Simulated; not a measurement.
# Ga2Fe2Dy, r2SCAN: a self-consistent calculation at fixed positions

Program: an electronic-structure code (development build), plane waves with its own PAW datasets. The cell is a known structure type with other elements put in, then strained and with its atoms displaced. It was generated, and needn't be a real material.

## Input

Lengths are in Å, energies in eV and positions fractional. Keys for the starting density, mixing and convergence are left out.

```yaml
crystal:
  lattice:
    - [0.000923, 3.932977, 0.002619]
    - [3.932939, 0.000923, -0.004688]
    - [1.973195, 1.963451, -5.264886]
  atoms:
    - { symbol: Ga, position: [0.387124, 0.370334, 0.211872] }
    - { symbol: Ga, position: [0.594224, 0.631595, 0.746675] }
    - { symbol: Fe, position: [0.721623, 0.279029, 0.49955] }
    - { symbol: Fe, position: [0.284303, 0.764404, 0.515481] }
    - { symbol: Dy, position: [0.007061, 0.029617, 0.021274] }
kpoints:
  mp_grid: { grid: [5, 5, 4], shift: [0.5, 0.0, 0.0] }
magnetization:
  spin_polarized: false
scf:
  occupations: { method: fermi_dirac, width: 0.0158 }
  lower_state_search: standard
hamiltonian:
  pseudopotentials: { kind: paw }
  xc: r2scan
basis:
  ecutwfc: 500
```

## Result

- Free energy: -27164.1226 eV per cell, -5432.8245 eV per atom (its zero depends on the PAW datasets)
- Energy extrapolated to zero smearing: -27164.1125 eV per cell
- Valence electrons: 78
- k-points at the start of the run: 51
- Spin: not polarised

Electrons near each atom are the smooth valence density's integral over a sphere (radii in Å: Ga 1.40, Fe 1.40, Dy 1.40). The spheres may overlap, only waves up to 11 Å⁻¹ are summed, and the values aren't ionic charges.

| Atom | Electrons |
|---|---|
| Ga 1 | 12.48 |
| Ga 2 | 12.81 |
| Fe 3 | 15.81 |
| Fe 4 | 15.94 |
| Dy 5 | 17.86 |

Long-wave Fourier components of the smooth valence density, as its integral over the cell times exp(-iG·r), in electrons:

| h k l | d, Å | Re | Im |
|---|---|---|---|
| 0 0 1 | 5.264 | -9.41 | -0.57 |
| 0 1 1 | 3.687 | -2.57 | -6.54 |
| 1 0 0 | 3.686 | -6.71 | -1.51 |
| 1 0 1 | 3.683 | 6.70 | -5.59 |
| 0 1 0 | 3.681 | -0.83 | -2.44 |
| 1 1 1 | 2.782 | 7.28 | 3.31 |
| 1 -1 0 | 2.780 | 7.87 | 0.31 |
| 0 0 2 | 2.632 | 15.8 | -9.27 |
| 0 1 2 | 2.622 | 19.5 | -3.07 |
| 1 0 -1 | 2.620 | 23.0 | 0.49 |
| 1 0 2 | 2.617 | 14.9 | 0.65 |
| 0 1 -1 | 2.615 | 24.2 | -2.27 |
| 1 -1 -1 | 2.461 | 34.2 | 5.84 |
| 1 1 2 | 2.460 | 30.0 | -9.31 |

This state isn't known to be the ground state.
